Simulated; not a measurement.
# La2Ni4, BLYP: a self-consistent calculation at fixed positions

Program: an electronic-structure code (development build), plane waves with its own PAW datasets. The cell matches entry 1538888 of the Crystallography Open Database, at 1.089 times its volume per atom.

## Input

Lengths are in Å, energies in eV and positions fractional. Keys for the starting density, mixing and convergence are left out.

```yaml
crystal:
  lattice:
    - [0.0, 3.728276, 3.728276]
    - [3.728276, 0.0, 3.728276]
    - [3.728276, 3.728276, 0.0]
  atoms:
    - { symbol: La, position: [0.0, 0.0, 0.0] }
    - { symbol: La, position: [0.25, 0.25, 0.25] }
    - { symbol: Ni, position: [0.625, 0.625, 0.625] }
    - { symbol: Ni, position: [0.125, 0.625, 0.625] }
    - { symbol: Ni, position: [0.625, 0.625, 0.125] }
    - { symbol: Ni, position: [0.625, 0.125, 0.625] }
kpoints:
  mp_grid: { grid: [4, 4, 4], shift: [0.0, 0.0, 0.0] }
magnetization:
  spin_polarized: false
scf:
  occupations: { method: fermi_dirac }
  lower_state_search: "off"
hamiltonian:
  pseudopotentials: { kind: paw }
  xc: blyp
basis:
  ecutwfc: 420
```

## Result

- Free energy: -35933.0905 eV per cell, -5988.8484 eV per atom (its zero depends on the PAW datasets)
- Energy extrapolated to zero smearing: -35933.0289 eV per cell
- Valence electrons: 94
- k-points at the start of the run: 8
- Spin: not polarised

Electrons near each atom are the smooth valence density's integral over a sphere (radii in Å: La 1.40, Ni 1.38). The spheres may overlap, only waves up to 11 Å⁻¹ are summed, and the values aren't ionic charges.

| Atom | Electrons |
|---|---|
| La 1 | 8.45 |
| La 2 | 8.45 |
| Ni 3 | 17.56 |
| Ni 4 | 17.56 |
| Ni 5 | 17.56 |
| Ni 6 | 17.56 |

Long-wave Fourier components of the smooth valence density, as its integral over the cell times exp(-iG·r), in electrons:

| h k l | d, Å | Re | Im |
|---|---|---|---|
| 0 0 1 | 4.305 | -15.6 | 15.6 |
| 0 1 0 | 4.305 | -15.6 | 15.6 |
| 1 0 0 | 4.305 | -15.6 | 15.6 |
| 1 1 1 | 4.305 | -15.6 | -15.6 |
| 0 1 -1 | 2.636 | 6.20 | 0.00 |
| 1 0 -1 | 2.636 | 6.20 | 0.00 |
| 1 1 2 | 2.636 | 6.20 | 0.00 |
| 1 2 1 | 2.636 | 6.20 | 0.00 |
| 1 -1 0 | 2.636 | 6.20 | 0.00 |
| 2 1 1 | 2.636 | 6.20 | 0.00 |
| 0 1 2 | 2.248 | 18.3 | 18.3 |
| 0 2 1 | 2.248 | 18.3 | 18.3 |
| 1 0 2 | 2.248 | 18.3 | 18.3 |
| 1 1 -1 | 2.248 | 18.3 | -18.3 |

This state isn't known to be the ground state.
